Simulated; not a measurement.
# F6CoSn, PBEsol +U: a self-consistent calculation at fixed positions

Program: an electronic-structure code (development build), plane waves with its own PAW datasets. The cell is a slab in vacuum. It was generated, and needn't be a real material.

## Input

Lengths are in Å, energies in eV and positions fractional. Keys for the starting density, mixing and convergence are left out.

```yaml
crystal:
  lattice:
    - [5.159726, 0.0, 0.0]
    - [0.183848, 7.541274, 0.0]
    - [0.0, 0.0, 9.988131]
  atoms:
    - { symbol: F, position: [0.934957, 0.008516, 0.152882] }
    - { symbol: F, position: [0.344667, 0.841813, 0.052603] }
    - { symbol: F, position: [0.444948, 0.103465, 0.203094] }
    - { symbol: F, position: [0.545935, 0.455589, 0.124073] }
    - { symbol: F, position: [0.13262, 0.639988, 0.222241] }
    - { symbol: F, position: [0.053423, 0.366134, 0.058902] }
    - { symbol: Co, position: [0.740934, 0.726866, 0.137828] }
    - { symbol: Sn, position: [0.738732, 0.236554, 0.137288] }
kpoints:
  mp_grid: { grid: [4, 3, 1], shift: [0.0, 0.0, 0.0] }
magnetization:
  spin_polarized: true
scf:
  occupations: { method: fermi_dirac }
hamiltonian:
  pseudopotentials: { kind: paw }
  xc: pbesol
  hubbard:
    projectors: all-electron-ortho-atomic
    sites: [{ species: Co, l: d, u_eff: 6.99 }]
basis:
  ecutwfc: 420
```

## Result

- Free energy: -15836.9337 eV per cell, -1979.6167 eV per atom (its zero depends on the PAW datasets)
- Energy extrapolated to zero smearing: -15836.8977 eV per cell
- Valence electrons: 73
- k-points at the start of the run: 7
- Spin: collinear
- Total spin moment of the cell: about 3.0 μB

Electrons near each atom are the smooth valence density's integral over a sphere (radii in Å: F 0.96, Co 1.39, Sn 1.40). The spheres may overlap, only waves up to 11 Å⁻¹ are summed, and the values aren't ionic charges. The spin moments are the program's own, from other spheres that don't overlap.

| Atom | Electrons | Spin moment, μB |
|---|---|---|
| F 1 | 6.64 | 0.01 |
| F 2 | 6.53 | -0.04 |
| F 3 | 6.63 | 0.00 |
| F 4 | 6.68 | 0.01 |
| F 5 | 6.55 | -0.02 |
| F 6 | 6.59 | 0.00 |
| Co 7 | 15.34 | 2.77 |
| Sn 8 | 12.51 | 0.00 |

Eigenvalues of the Hubbard occupation matrices (spin up; spin down):

- Co 7 3d: 0.99 1.00 1.00 1.00 1.00; 0.01 0.02 0.07 1.00 1.00

Long-wave Fourier components of the smooth valence density, as the integral over the cell of the density times exp(-iG·r), in electrons:

| h k l | d, Å | Re | Im |
|---|---|---|---|
| 0 0 1 | 9.988 | 44.0 | -50.8 |
| 0 1 0 | 7.541 | -0.73 | 3.19 |
| 0 1 1 | 6.019 | 1.08 | 0.77 |
| 0 1 -1 | 6.019 | -3.88 | 1.68 |
| 1 0 0 | 5.158 | -1.03 | 14.7 |
| 0 0 2 | 4.994 | -7.73 | -51.8 |
| 1 0 1 | 4.583 | 11.8 | 11.2 |
| 1 0 -1 | 4.583 | -13.4 | 8.98 |
| 1 1 0 | 4.307 | 0.08 | 0.12 |
| 1 -1 0 | 4.210 | -3.74 | -1.29 |
| 0 1 2 | 4.164 | -1.35 | -0.65 |
| 0 1 -2 | 4.164 | -4.09 | -1.88 |
| 1 1 1 | 3.955 | 6.60 | -6.44 |
| 1 1 -1 | 3.955 | -4.93 | -6.37 |

This state isn't known to be the ground state.
